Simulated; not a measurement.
# O, PBE: a self-consistent calculation at fixed positions

Program: an electronic-structure code (development build), plane waves with its own PAW datasets. The system is an isolated atom, molecule or cluster in a periodic box.

## Input

Lengths are in Å, energies in eV and positions fractional. Keys for the starting density, mixing and convergence are left out.

```yaml
crystal:
  lattice:
    - [10.933515, 0.0, 0.0]
    - [0.0, 10.632642, 0.0]
    - [0.0, 0.0, 11.318494]
  atoms:
    - { symbol: O, position: [0.5, 0.5, 0.5], spin: 2.0 }
kpoints:
  mp_grid: { grid: [1, 1, 1], shift: [0.0, 0.0, 0.0] }
magnetization:
  spin_polarized: true
scf:
  occupations: { method: gaussian, width: 0.0456 }
hamiltonian:
  pseudopotentials: { kind: paw }
  xc: pbe
basis:
  ecutwfc: 420
```

## Result

- Free energy: -561.8433 eV per cell, -561.8433 eV per atom (its zero depends on the PAW datasets)
- Energy extrapolated to zero smearing: -561.8433 eV per cell
- Valence electrons: 6
- k-points at the start of the run: 1
- Spin: collinear
- Total spin moment of the cell: about 2.0 μB

Electrons near each atom are the smooth valence density's integral over a sphere (radii in Å: O 0.95). The spheres may overlap, only waves up to 11 Å⁻¹ are summed, and the values aren't ionic charges. The spin moments are the program's own, from other spheres that don't overlap.

| Atom | Electrons | Spin moment, μB |
|---|---|---|
| O 1 | 5.02 | 2.00 |

Long-wave Fourier components of the smooth valence density, as its integral over the cell times exp(-iG·r), in electrons:

| h k l | d, Å | Re | Im |
|---|---|---|---|
| 0 0 1 | 11.319 | -5.85 | 0.00 |
| 1 0 0 | 10.934 | -5.80 | 0.00 |
| 0 1 0 | 10.633 | -5.83 | 0.00 |
| 1 0 1 | 7.864 | 5.65 | 0.00 |
| 1 0 -1 | 7.864 | 5.65 | 0.00 |
| 0 1 1 | 7.750 | 5.68 | 0.00 |
| 0 1 -1 | 7.750 | 5.68 | 0.00 |
| 1 1 0 | 7.623 | 5.63 | 0.00 |
| 1 -1 0 | 7.623 | 5.63 | 0.00 |
| 1 1 1 | 6.322 | -5.50 | 0.00 |
| 1 1 -1 | 6.322 | -5.50 | 0.00 |
| 1 -1 1 | 6.322 | -5.50 | 0.00 |
| 1 -1 -1 | 6.322 | -5.50 | 0.00 |
| 0 0 2 | 5.659 | 5.43 | 0.00 |

This state isn't known to be the ground state.
